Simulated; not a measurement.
# O2Cl2Cr2, LC-ωPBE: a self-consistent calculation at fixed positions

Program: an electronic-structure code (development build), plane waves with its own PAW datasets. The cell is a known structure type with other elements put in, at an estimated volume. It was generated, and needn't be a real material.

## Input

Lengths are in Å, energies in eV and positions fractional. Keys for the starting density, mixing and convergence are left out.

```yaml
crystal:
  lattice:
    - [3.77247432, 0.0, 0.0]
    - [0.0, 3.34899306, 0.0]
    - [0.0, 0.0, 8.01625976]
  atoms:
    - { symbol: O, position: [0.75, 0.75, 0.9446] }
    - { symbol: O, position: [0.25, 0.25, 0.0554] }
    - { symbol: Cl, position: [0.25, 0.25, 0.66804] }
    - { symbol: Cl, position: [0.75, 0.75, 0.33196] }
    - { symbol: Cr, position: [0.25, 0.75, 0.88068], spin: 3.0 }
    - { symbol: Cr, position: [0.75, 0.25, 0.11932], spin: 3.0 }
kpoints:
  mp_grid: { grid: [5, 5, 3], shift: [0, 0, 0] }
magnetization:
  spin_polarized: true
scf:
  occupations: { method: fermi_dirac }
hamiltonian:
  pseudopotentials: { kind: paw }
  xc: lc_wpbe
basis:
  ecutwfc: 420
```

## Result

- Free energy: -10060.1080 eV per cell, -1676.6847 eV per atom (its zero depends on the PAW datasets)
- Energy extrapolated to zero smearing: -10060.1080 eV per cell
- Valence electrons: 54
- k-points at the start of the run: 18
- Spin: collinear
- Total spin moment of the cell: about 6.0 μB

Electrons near each atom are the smooth valence density's integral over a sphere (radii in Å: O 0.95, Cl 1.28, Cr 1.40). The spheres may overlap, only waves up to 11 Å⁻¹ are summed, and the values aren't ionic charges. The spin moments are the program's own, from other spheres that don't overlap.

| Atom | Electrons | Spin moment, μB |
|---|---|---|
| O 1 | 5.76 | -0.01 |
| O 2 | 5.76 | -0.01 |
| Cl 3 | 6.27 | -0.02 |
| Cl 4 | 6.27 | -0.02 |
| Cr 5 | 13.42 | 2.47 |
| Cr 6 | 13.42 | 2.47 |

Long-wave Fourier components of the smooth valence density, as its integral over the cell times exp(-iG·r), in electrons:

| h k l | d, Å | Re | Im |
|---|---|---|---|
| 0 0 1 | 8.016 | 23.5 | 0.00 |
| 0 0 2 | 4.008 | 4.44 | 0.00 |
| 1 0 1 | 3.413 | 17.3 | 0.00 |
| 1 0 -1 | 3.413 | -17.3 | 0.00 |
| 0 1 1 | 3.090 | -9.42 | 0.00 |
| 0 1 -1 | 3.090 | 9.42 | 0.00 |
| 1 0 2 | 2.747 | 6.72 | 0.00 |
| 1 0 -2 | 2.747 | -6.72 | 0.00 |
| 0 0 3 | 2.672 | -0.65 | 0.00 |
| 0 1 2 | 2.570 | -26.3 | 0.00 |
| 0 1 -2 | 2.570 | 26.3 | 0.00 |
| 1 1 0 | 2.505 | 3.19 | 0.00 |
| 1 -1 0 | 2.505 | -3.19 | 0.00 |
| 1 1 1 | 2.390 | 6.58 | 0.00 |

This state isn't known to be the ground state. A hybrid can settle in a wrong state on a partly filled d or f shell, so these values are doubtful.
